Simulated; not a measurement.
# H2Cu2K2, r2SCAN: a self-consistent calculation at fixed positions

Program: an electronic-structure code (development build), plane waves with its own PAW datasets. The cell is a known structure type with other elements put in, at an estimated volume. It was generated, and needn't be a real material.

## Input

Lengths are in Å, energies in eV and positions fractional. Keys for the starting density, mixing and convergence are left out.

```yaml
crystal:
  lattice:
    - [1.982035, 3.432984, 0.0]
    - [-1.982035, 3.432984, 0.0]
    - [0.0, 0.0, 8.776199]
  atoms:
    - { symbol: H, position: [0.3333, 0.3334, 0.25] }
    - { symbol: H, position: [0.6666, 0.6667, 0.75] }
    - { symbol: Cu, position: [0.3333, 0.3334, 0.75] }
    - { symbol: Cu, position: [0.6666, 0.6667, 0.25] }
    - { symbol: K, position: [0.0, 0.0, 0.0] }
    - { symbol: K, position: [0.0, 0.0, 0.5] }
kpoints:
  mp_grid: { grid: [5, 5, 2], shift: [0.0, 0.0, 0.5] }
magnetization:
  spin_polarized: false
scf:
  occupations: { method: fermi_dirac }
  lower_state_search: "off"
hamiltonian:
  pseudopotentials: { kind: paw }
  xc: r2scan
basis:
  ecutwfc: 500
```

## Result

- Free energy: -16375.8986 eV per cell, -2729.3164 eV per atom (its zero depends on the PAW datasets)
- Energy extrapolated to zero smearing: -16375.8743 eV per cell
- Valence electrons: 58
- k-points at the start of the run: 9
- Spin: not polarised

Electrons near each atom are the smooth valence density's integral over a sphere (radii in Å: H 0.66, Cu 1.40, K 1.40). The spheres may overlap, only waves up to 11 Å⁻¹ are summed, and the values aren't ionic charges.

| Atom | Electrons |
|---|---|
| H 1 | 0.53 |
| H 2 | 0.53 |
| Cu 3 | 18.14 |
| Cu 4 | 18.14 |
| K 5 | 7.90 |
| K 6 | 7.90 |

Long-wave Fourier components of the smooth valence density, as its integral over the cell times exp(-iG·r), in electrons:

| h k l | d, Å | Re | Im |
|---|---|---|---|
| 0 0 2 | 4.388 | -22.2 | 0.00 |
| 0 1 0 | 3.433 | -4.93 | 0.01 |
| 1 0 0 | 3.433 | -4.93 | -0.01 |
| 1 1 0 | 3.433 | -4.92 | 0.00 |
| 0 1 1 | 3.197 | 24.7 | -0.01 |
| 0 1 -1 | 3.197 | -24.7 | 0.01 |
| 1 0 1 | 3.197 | 24.7 | 0.01 |
| 1 0 -1 | 3.197 | -24.7 | -0.01 |
| 1 1 1 | 3.197 | -24.7 | 0.00 |
| 1 1 -1 | 3.197 | 24.7 | 0.00 |
| 0 1 2 | 2.704 | 23.6 | 0.00 |
| 0 1 -2 | 2.704 | 23.6 | 0.00 |
| 1 0 2 | 2.704 | 23.6 | 0.00 |
| 1 0 -2 | 2.704 | 23.6 | 0.00 |

This state isn't known to be the ground state.
